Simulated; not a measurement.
# Rb2F6Ge, a composed functional: a self-consistent calculation at fixed positions

Program: an electronic-structure code (development build), plane waves with its own PAW datasets. The cell is a slab in vacuum. It was generated, and needn't be a real material.

## Input

Lengths are in Å, energies in eV and positions fractional. Keys for the starting density, mixing and convergence are left out.

```yaml
crystal:
  lattice:
    - [4.841359, 0.0, 0.0]
    - [0.015117, 6.013911, 0.0]
    - [0.0, 0.0, 21.39553623]
  atoms:
    - { symbol: Rb, position: [0.718379, 0.603192, 0.41874708] }
    - { symbol: Rb, position: [0.275465, 0.106726, 0.49815909] }
    - { symbol: F, position: [0.170094, 0.581691, 0.49527445] }
    - { symbol: F, position: [0.17858, 0.81283, 0.58885771] }
    - { symbol: F, position: [0.167219, 0.399565, 0.60272087] }
    - { symbol: F, position: [0.720606, 0.082332, 0.39727913] }
    - { symbol: F, position: [0.769686, 0.832121, 0.53243711] }
    - { symbol: F, position: [0.783015, 0.375028, 0.52782192] }
    - { symbol: Ge, position: [0.971144, 0.609455, 0.56665612] }
kpoints:
  mp_grid: { grid: [4, 3, 1], shift: [0.5, 0.5, 0.0] }
magnetization:
  spin_polarized: false
scf:
  occupations: { method: gaussian, width: 0.1853 }
  lower_state_search: "off"
hamiltonian:
  pseudopotentials: { kind: paw }
  xc: { exchange: { slater: 0.58, b88: 0.42 }, correlation: pbe }
efield:
  axis: 3
  dipole_correction: true
basis:
  ecutwfc: 420
```

## Result

- Free energy: -15391.5620 eV per cell, -1710.1736 eV per atom (its zero depends on the PAW datasets)
- Energy extrapolated to zero smearing: -15391.5613 eV per cell
- Valence electrons: 74
- k-points at the start of the run: 6
- Spin: not polarised

Electrons near each atom are the smooth valence density's integral over a sphere (radii in Å: Rb 1.40, F 0.96, Ge 1.40). The spheres may overlap, only waves up to 11 Å⁻¹ are summed, and the values aren't ionic charges.

| Atom | Electrons |
|---|---|
| Rb 1 | 7.45 |
| Rb 2 | 7.46 |
| F 3 | 6.74 |
| F 4 | 6.80 |
| F 5 | 6.70 |
| F 6 | 6.60 |
| F 7 | 6.68 |
| F 8 | 6.67 |
| Ge 9 | 15.26 |

Long-wave Fourier components of the smooth valence density, as the integral over the cell of the density times exp(-iG·r), in electrons:

| h k l | d, Å | Re | Im |
|---|---|---|---|
| 0 0 1 | 21.395 | -66.9 | 7.28 |
| 0 0 2 | 10.698 | 48.1 | -13.4 |
| 0 0 3 | 7.132 | -24.3 | 17.4 |
| 0 1 0 | 6.014 | -13.3 | 10.5 |
| 0 1 1 | 5.790 | 8.03 | -16.5 |
| 0 1 -1 | 5.790 | 16.6 | -3.20 |
| 0 0 4 | 5.349 | 3.31 | -18.7 |
| 0 1 2 | 5.242 | -1.92 | 18.5 |
| 0 1 -2 | 5.242 | -17.1 | -3.09 |
| 1 0 0 | 4.841 | 19.0 | 4.16 |
| 1 0 1 | 4.722 | -7.20 | 5.90 |
| 1 0 -1 | 4.722 | -27.2 | -13.2 |
| 0 1 3 | 4.598 | -3.62 | -15.5 |
| 0 1 -3 | 4.598 | 14.8 | 6.87 |

This state isn't known to be the ground state.
